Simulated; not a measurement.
# K3Au3Sb2, a composed functional: a self-consistent calculation at fixed positions

Program: an electronic-structure code (development build), plane waves with its own PAW datasets. The cell is a known structure type with other elements put in, at an estimated volume. It was generated, and needn't be a real material.

## Input

Lengths are in Å, energies in eV and positions fractional. Keys for the starting density, mixing and convergence are left out.

```yaml
crystal:
  lattice:
    - [3.167692, 5.486601, 0.0]
    - [-3.167692, 5.486601, 0.0]
    - [-3.167692, 1.828864, 7.109238]
  atoms:
    - { symbol: K, position: [0.5, 0.0, 0.5] }
    - { symbol: K, position: [0.0813, 0.8374, 0.2439] }
    - { symbol: K, position: [0.9187, 0.1626, 0.7561] }
    - { symbol: Au, position: [0.5, 0.5, 0.0] }
    - { symbol: Au, position: [0.0, 0.5, 0.0] }
    - { symbol: Au, position: [0.5, 0.0, 0.0] }
    - { symbol: Sb, position: [0.2471, 0.5058, 0.7413] }
    - { symbol: Sb, position: [0.7529, 0.4942, 0.2587] }
kpoints:
  mp_grid: { grid: [2, 2, 2], shift: [0, 0, 0] }
magnetization:
  spin_polarized: false
scf:
  occupations: { method: fermi_dirac }
hamiltonian:
  pseudopotentials: { kind: paw }
  xc:
    exchange: pbe
    correlation: pbe
    exx: { coeff: 0.298, omega: 0.307 }
basis:
  ecutwfc: 420
```

## Result

The hybrid ran on the mesh above. Its free energy and density were then corrected to a 4×4×3 mesh, by adding the change that a PBE run showed between the two meshes.

- Free energy: -57057.8343 eV per cell, -7132.2293 eV per atom (its zero depends on the PAW datasets)
- Valence electrons: 114
- k-points at the start of the run: 4
- Spin: not polarised

Electrons near each atom are the smooth valence density's integral over a sphere (radii in Å: K 1.40, Au 1.40, Sb 1.40). The spheres may overlap, only waves up to 11 Å⁻¹ are summed, and the values aren't ionic charges.

| Atom | Electrons |
|---|---|
| K 1 | 7.79 |
| K 2 | 7.84 |
| K 3 | 7.84 |
| Au 4 | 17.93 |
| Au 5 | 17.93 |
| Au 6 | 17.93 |
| Sb 7 | 13.31 |
| Sb 8 | 13.31 |

Long-wave Fourier components of the smooth valence density, as its integral over the cell times exp(-iG·r), in electrons:

| h k l | d, Å | Re | Im |
|---|---|---|---|
| 0 0 1 | 7.109 | 43.4 | 0.00 |
| 0 1 1 | 5.314 | -10.4 | 0.00 |
| 1 0 0 | 5.314 | -10.4 | 0.00 |
| 1 1 0 | 5.314 | -10.4 | 0.00 |
| 0 1 0 | 4.879 | -25.8 | 0.00 |
| 1 1 1 | 4.879 | -25.8 | 0.00 |
| 1 0 -1 | 4.879 | -25.8 | 0.00 |
| 0 1 2 | 3.824 | 7.66 | 0.00 |
| 1 0 1 | 3.824 | 7.66 | 0.00 |
| 1 1 -1 | 3.824 | 7.66 | 0.00 |
| 0 0 2 | 3.555 | 14.2 | 0.00 |
| 0 1 -1 | 3.368 | -25.7 | 0.00 |
| 1 0 -2 | 3.368 | -25.7 | 0.00 |
| 1 1 2 | 3.368 | -25.7 | 0.00 |

This state isn't known to be the ground state.
